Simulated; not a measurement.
# ThBa2Cu2S5, PBE: a self-consistent calculation at fixed positions

Program: an electronic-structure code (development build), plane waves with its own PAW datasets. The cell is strained, with displaced atoms. It was generated, and needn't be a real material.

## Input

Lengths are in Å, energies in eV and positions fractional. Keys for the starting density, mixing and convergence are left out.

```yaml
crystal:
  lattice:
    - [0.129416, 4.07551, -0.095063]
    - [6.801813, -1.824547, 0.192215]
    - [-2.844873, 2.147363, -8.450142]
  atoms:
    - { symbol: Th, position: [0.02163, 0.016369, 0.021911] }
    - { symbol: Ba, position: [0.181931, 0.6491, 0.327134] }
    - { symbol: Ba, position: [0.834617, 0.343367, 0.688811] }
    - { symbol: Cu, position: [0.572512, 0.859399, 0.717278] }
    - { symbol: Cu, position: [0.378843, 0.159823, 0.26493] }
    - { symbol: S, position: [0.210645, 0.984622, 0.688817] }
    - { symbol: S, position: [0.830803, 0.023516, 0.306748] }
    - { symbol: S, position: [0.357642, 0.708205, 0.94367] }
    - { symbol: S, position: [0.606894, 0.309497, 0.084559] }
    - { symbol: S, position: [0.521625, 0.494443, 0.48189] }
kpoints:
  mp_grid: { grid: [5, 3, 2], shift: [0.5, 0.0, 0.0] }
magnetization:
  spin_polarized: false
scf:
  occupations: { method: fermi_dirac }
  lower_state_search: "off"
hamiltonian:
  pseudopotentials: { kind: paw }
  xc: pbe
basis:
  ecutwfc: 420
```

## Result

- Free energy: -42907.1977 eV per cell, -4290.7198 eV per atom (its zero depends on the PAW datasets)
- Energy extrapolated to zero smearing: -42907.1974 eV per cell
- Valence electrons: 100
- k-points at the start of the run: 16
- Spin: not polarised

Electrons near each atom are the smooth valence density's integral over a sphere (radii in Å: Th 1.40, Ba 1.40, Cu 1.40, S 1.32). The spheres may overlap, only waves up to 11 Å⁻¹ are summed, and the values aren't ionic charges.

| Atom | Electrons |
|---|---|
| Th 1 | 8.76 |
| Ba 2 | 7.42 |
| Ba 3 | 7.35 |
| Cu 4 | 18.80 |
| Cu 5 | 18.96 |
| S 6 | 5.64 |
| S 7 | 5.57 |
| S 8 | 5.40 |
| S 9 | 5.51 |
| S 10 | 5.44 |

Long-wave Fourier components of the smooth valence density, as the integral over the cell of the density times exp(-iG·r), in electrons:

| h k l | d, Å | Re | Im |
|---|---|---|---|
| 0 0 1 | 8.332 | -2.11 | -2.89 |
| 0 1 0 | 6.428 | 22.9 | -2.61 |
| 0 1 -1 | 6.252 | 30.4 | -3.47 |
| 0 1 1 | 4.401 | -16.8 | -0.25 |
| 0 1 -2 | 4.234 | -14.9 | 8.74 |
| 0 0 2 | 4.166 | -28.8 | -4.72 |
| 1 0 0 | 3.909 | -21.9 | -5.61 |
| 1 -1 1 | 3.826 | -23.0 | -10.9 |
| 1 0 1 | 3.805 | -11.4 | -4.36 |
| 1 -1 0 | 3.587 | -2.22 | -0.94 |
| 0 2 -1 | 3.426 | 32.6 | -4.52 |
| 1 -1 2 | 3.376 | 9.55 | 1.38 |
| 1 0 -1 | 3.322 | 21.4 | 1.00 |
| 0 2 0 | 3.214 | -3.42 | 0.44 |

This state isn't known to be the ground state.
